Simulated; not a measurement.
# Os2B4, a composed functional: a self-consistent calculation at fixed positions

Program: an electronic-structure code (development build), plane waves with its own PAW datasets. The cell is strained, with displaced atoms. It was generated, and needn't be a real material.

## Input

Lengths are in Å, energies in eV and positions fractional. Keys for the starting density, mixing and convergence are left out.

```yaml
crystal:
  lattice:
    - [4.926612, -0.010845, -0.011775]
    - [-0.00665, 2.80451, -0.060918]
    - [-0.010246, -0.086455, 4.122552]
  atoms:
    - { symbol: Os, position: [0.02814, 0.936627, 0.135478], spin: 2.0 }
    - { symbol: Os, position: [0.485131, 0.486381, 0.914077], spin: 2.0 }
    - { symbol: B, position: [0.803605, 0.985186, 0.669915] }
    - { symbol: B, position: [0.161227, 0.961201, 0.662076] }
    - { symbol: B, position: [0.300107, 0.506153, 0.394316] }
    - { symbol: B, position: [0.702746, 0.513968, 0.318265] }
kpoints:
  mp_grid: { grid: [2, 4, 3], shift: [0, 0, 0] }
magnetization:
  spin_polarized: true
scf:
  occupations: { method: gaussian, width: 0.0189 }
hamiltonian:
  pseudopotentials: { kind: paw }
  xc:
    exchange: pbe
    correlation: pbe
    exx: { coeff: 0.204, omega: 0.327 }
basis:
  ecutwfc: 420
```

## Result

The hybrid ran on the mesh above. Its free energy and density were then corrected to a 4×6×5 mesh, by adding the change that a PBE run showed between the two meshes.

- Free energy: -23394.2073 eV per cell, -3899.0346 eV per atom (its zero depends on the PAW datasets)
- Valence electrons: 44
- k-points at the start of the run: 14
- Spin: collinear
- Total spin moment of the cell: about 0.2 μB

Electrons near each atom are the smooth valence density's integral over a sphere (radii in Å: Os 1.40, B 1.15). The spheres may overlap, only waves up to 11 Å⁻¹ are summed, and the values aren't ionic charges. The spin moments are the program's own, from other spheres that don't overlap.

| Atom | Electrons | Spin moment, μB |
|---|---|---|
| Os 1 | 15.46 | 0.10 |
| Os 2 | 15.35 | 0.09 |
| B 3 | 3.03 | 0.03 |
| B 4 | 3.38 | 0.00 |
| B 5 | 3.26 | 0.01 |
| B 6 | 3.19 | 0.02 |

Long-wave Fourier components of the smooth valence density, as the integral over the cell of the density times exp(-iG·r), in electrons:

| h k l | d, Å | Re | Im |
|---|---|---|---|
| 1 0 0 | 4.926 | 0.41 | -3.23 |
| 0 0 1 | 4.120 | 13.4 | -2.40 |
| 1 0 -1 | 3.168 | -1.59 | 8.87 |
| 1 0 1 | 3.152 | -2.64 | -11.5 |
| 0 1 0 | 2.803 | -0.67 | 3.17 |
| 2 0 0 | 2.463 | 11.1 | -1.44 |
| 1 -1 0 | 2.441 | 14.2 | -3.84 |
| 1 1 0 | 2.431 | 15.1 | 3.00 |
| 0 1 -1 | 2.365 | -3.68 | 6.36 |
| 0 1 1 | 2.272 | 0.55 | -4.21 |
| 1 -1 1 | 2.133 | 5.15 | -2.81 |
| 1 1 -1 | 2.131 | 7.90 | 2.40 |
| 2 0 -1 | 2.119 | 11.1 | 0.54 |
| 2 0 1 | 2.110 | 7.14 | -1.44 |

This state isn't known to be the ground state. The atoms' spin moments are those before the correction to the finer mesh.
